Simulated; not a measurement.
# Mo2Al2IrB, a composed functional: a self-consistent calculation at fixed positions

Program: an electronic-structure code (development build), plane waves with its own PAW datasets. The cell is a crystal's, with a point defect. It was generated, and needn't be a real material.

## Input

Lengths are in Å, energies in eV and positions fractional. Keys for the starting density, mixing and convergence are left out.

```yaml
crystal:
  lattice:
    - [3.404917, -0.028981, 0.028713]
    - [1.765527, -7.035633, -0.053036]
    - [-0.027771, -0.029952, -3.274895]
  atoms:
    - { symbol: Mo, position: [0.411402, 0.187365, 0.76634] }
    - { symbol: Mo, position: [0.594007, 0.821634, 0.268974] }
    - { symbol: Al, position: [0.225722, 0.602848, 0.747469] }
    - { symbol: Al, position: [0.782188, 0.414384, 0.235993] }
    - { symbol: Ir, position: [0.978802, 0.066068, 0.238012] }
    - { symbol: B, position: [0.005481, 0.932961, 0.74967] }
kpoints:
  mp_grid: { grid: [6, 3, 6], shift: [0.0, 0.5, 0.5] }
magnetization:
  spin_polarized: false
scf:
  occupations: { method: fermi_dirac }
  lower_state_search: "off"
hamiltonian:
  pseudopotentials: { kind: paw }
  xc: { exchange: r2scan, correlation: pbesol }
basis:
  ecutwfc: 500
```

## Result

- Free energy: -23150.6970 eV per cell, -3858.4495 eV per atom (its zero depends on the PAW datasets)
- Energy extrapolated to zero smearing: -23150.6289 eV per cell
- Valence electrons: 54
- k-points at the start of the run: 54
- Spin: not polarised

Electrons near each atom are the smooth valence density's integral over a sphere (radii in Å: Mo 1.40, Al 1.40, Ir 1.40, B 1.15). The spheres may overlap, only waves up to 11 Å⁻¹ are summed, and the values aren't ionic charges.

| Atom | Electrons |
|---|---|
| Mo 1 | 13.12 |
| Mo 2 | 13.02 |
| Al 3 | 2.36 |
| Al 4 | 2.46 |
| Ir 5 | 17.48 |
| B 6 | 3.83 |

Long-wave Fourier components of the smooth valence density, as its integral over the cell times exp(-iG·r), in electrons:

| h k l | d, Å | Re | Im |
|---|---|---|---|
| 0 1 0 | 7.019 | 22.8 | -5.19 |
| 0 2 0 | 3.510 | -2.31 | -6.54 |
| 1 1 0 | 3.322 | -1.67 | -1.82 |
| 1 0 0 | 3.295 | -1.66 | 1.66 |
| 0 0 1 | 3.274 | 0.74 | -9.16 |
| 0 1 1 | 2.989 | 9.32 | -10.1 |
| 0 1 -1 | 2.946 | -8.11 | 6.17 |
| 1 2 0 | 2.776 | 9.56 | -5.10 |
| 1 -1 0 | 2.730 | 10.6 | 4.23 |
| 0 2 1 | 2.417 | 2.83 | -6.56 |
| 0 2 -1 | 2.372 | -1.91 | 3.63 |
| 1 0 -1 | 2.347 | -6.57 | 5.99 |
| 1 1 -1 | 2.346 | 9.29 | 6.55 |
| 0 3 0 | 2.340 | -7.94 | -5.25 |

This state isn't known to be the ground state.
